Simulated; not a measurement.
# Pt12Hf4, a composed functional: a self-consistent calculation at fixed positions

Program: an electronic-structure code (development build), plane waves with its own PAW datasets. The cell is a crystal's, with a point defect. It was generated, and needn't be a real material.

## Input

Lengths are in Å, energies in eV and positions fractional. Keys for the starting density, mixing and convergence are left out.

```yaml
crystal:
  lattice:
    - [5.6797, 0.0238, -0.014186]
    - [-2.819238, 4.918118, -0.001856]
    - [-0.023177, -0.016883, 9.345734]
  atoms:
    - { symbol: Pt, position: [0.523493, 0.968615, 0.99949] }
    - { symbol: Pt, position: [0.504509, 0.537339, 0.502949] }
    - { symbol: Pt, position: [0.977899, 0.481189, 0.99458] }
    - { symbol: Pt, position: [0.4812, 0.995612, 0.502966] }
    - { symbol: Pt, position: [0.518505, 0.508846, 0.005289] }
    - { symbol: Pt, position: [0.005586, 0.519284, 0.510979] }
    - { symbol: Hf, position: [0.328985, 0.671925, 0.249374] }
    - { symbol: Hf, position: [0.678034, 0.285068, 0.758195] }
    - { symbol: Pt, position: [0.007563, 0.977932, 0.005785] }
    - { symbol: Hf, position: [0.948307, 0.960094, 0.490058] }
    - { symbol: Pt, position: [0.826691, 0.654969, 0.275938] }
    - { symbol: Pt, position: [0.125523, 0.804886, 0.756993] }
    - { symbol: Pt, position: [0.331318, 0.120683, 0.254888] }
    - { symbol: Hf, position: [0.186989, 0.375008, 0.762937] }
    - { symbol: Pt, position: [0.857874, 0.168036, 0.263605] }
    - { symbol: Pt, position: [0.699743, 0.861276, 0.761679] }
kpoints:
  mp_grid: { grid: [4, 4, 2], shift: [0.5, 0.5, 0.0] }
magnetization:
  spin_polarized: false
scf:
  occupations: { method: fermi_dirac, width: 0.0497 }
  lower_state_search: "off"
hamiltonian:
  pseudopotentials: { kind: paw }
  xc: { exchange: r2scan, correlation: pbesol }
basis:
  ecutwfc: 500
```

## Result

- Free energy: -213595.3590 eV per cell, -13349.7099 eV per atom (its zero depends on the PAW datasets)
- Energy extrapolated to zero smearing: -213595.3153 eV per cell
- Valence electrons: 320
- k-points at the start of the run: 16
- Spin: not polarised

Electrons near each atom are the smooth valence density's integral over a sphere (radii in Å: Pt 1.40, Hf 1.40). The spheres may overlap, only waves up to 11 Å⁻¹ are summed, and the values aren't ionic charges.

| Atom | Electrons |
|---|---|
| Pt 1 | 17.18 |
| Pt 2 | 17.27 |
| Pt 3 | 17.19 |
| Pt 4 | 17.19 |
| Pt 5 | 17.13 |
| Pt 6 | 17.26 |
| Hf 7 | 24.08 |
| Hf 8 | 24.32 |
| Pt 9 | 17.04 |
| Hf 10 | 24.35 |
| Pt 11 | 17.26 |
| Pt 12 | 17.28 |
| Pt 13 | 17.14 |
| Hf 14 | 24.22 |
| Pt 15 | 17.14 |
| Pt 16 | 17.37 |

Long-wave Fourier components of the smooth valence density, as its integral over the cell times exp(-iG·r), in electrons:

| h k l | d, Å | Re | Im |
|---|---|---|---|
| 0 0 1 | 9.346 | -6.99 | 7.53 |
| 1 0 0 | 4.939 | 9.41 | 5.94 |
| 0 1 0 | 4.930 | 0.33 | 11.9 |
| 1 -1 0 | 4.904 | -6.85 | 13.6 |
| 0 0 2 | 4.673 | -12.9 | 15.7 |
| 1 0 -1 | 4.378 | 2.84 | -8.50 |
| 0 1 -1 | 4.367 | -27.1 | -0.35 |
| 1 0 1 | 4.356 | -17.2 | 2.94 |
| 0 1 1 | 4.354 | 12.5 | -16.0 |
| 1 -1 -1 | 4.347 | -5.99 | 5.86 |
| 1 -1 1 | 4.338 | -7.72 | -2.53 |
| 1 0 -2 | 3.405 | 9.00 | 8.24 |
| 0 1 -2 | 3.397 | 11.2 | 14.5 |
| 1 -1 -2 | 3.387 | 20.0 | -9.99 |

This state isn't known to be the ground state.
